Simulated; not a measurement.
# HfFe5, a composed functional: a self-consistent calculation at fixed positions

Program: an electronic-structure code (development build), plane waves with its own PAW datasets. The cell is a known structure type with other elements put in, then strained and with its atoms displaced. It was generated, and needn't be a real material.

## Input

Lengths are in Å, energies in eV and positions fractional. Keys for the starting density, mixing and convergence are left out.

```yaml
crystal:
  lattice:
    - [2.329011, 4.114526, -0.070047]
    - [-2.482319, 4.203038, 0.031827]
    - [-0.085891, -0.018604, 4.020576]
  atoms:
    - { symbol: Hf, position: [0.948649, 0.044508, 0.99352] }
    - { symbol: Fe, position: [0.295086, 0.391371, 0.993471] }
    - { symbol: Fe, position: [0.689016, 0.625761, 0.013539] }
    - { symbol: Fe, position: [0.501558, 0.453268, 0.510387] }
    - { symbol: Fe, position: [0.550817, 0.985004, 0.55138] }
    - { symbol: Fe, position: [0.008246, 0.44323, 0.537378] }
kpoints:
  mp_grid: { grid: [5, 4, 5], shift: [0.5, 0.0, 0.5] }
magnetization:
  spin_polarized: false
scf:
  occupations: { method: cold, width: 0.0691 }
  lower_state_search: "off"
hamiltonian:
  pseudopotentials: { kind: paw }
  xc:
    exchange: { pbe: { weight: 1.0, kappa: 0.601, mu: 0.107 } }
    correlation: lyp
basis:
  ecutwfc: 420
```

## Result

- Free energy: -37730.8340 eV per cell, -6288.4723 eV per atom (its zero depends on the PAW datasets)
- Energy extrapolated to zero smearing: -37730.8338 eV per cell
- Valence electrons: 106
- k-points at the start of the run: 51
- Spin: not polarised

Electrons near each atom are the smooth valence density's integral over a sphere (radii in Å: Hf 1.40, Fe 1.40). The spheres may overlap, only waves up to 11 Å⁻¹ are summed, and the values aren't ionic charges.

| Atom | Electrons |
|---|---|
| Hf 1 | 24.05 |
| Fe 2 | 16.27 |
| Fe 3 | 16.16 |
| Fe 4 | 16.32 |
| Fe 5 | 16.06 |
| Fe 6 | 16.31 |

Long-wave Fourier components of the smooth valence density, as its integral over the cell times exp(-iG·r), in electrons:

| h k l | d, Å | Re | Im |
|---|---|---|---|
| 0 1 0 | 4.229 | -11.8 | -12.0 |
| 1 1 0 | 4.157 | -2.68 | 3.63 |
| 1 0 0 | 4.095 | -1.74 | 9.72 |
| 0 0 1 | 4.018 | 8.26 | 8.38 |
| 0 1 1 | 2.961 | 12.2 | 3.65 |
| 1 0 -1 | 2.929 | 19.2 | 2.77 |
| 1 1 -1 | 2.904 | 19.8 | 2.91 |
| 1 1 1 | 2.874 | 16.5 | -5.82 |
| 0 1 -1 | 2.867 | 7.98 | 0.84 |
| 1 0 1 | 2.810 | 18.8 | 1.46 |
| 1 2 0 | 2.440 | 22.0 | -2.56 |
| 1 -1 0 | 2.403 | 20.4 | 14.9 |
| 2 1 0 | 2.363 | 22.3 | -4.06 |
| 0 2 0 | 2.115 | 35.2 | 5.30 |

This state isn't known to be the ground state.
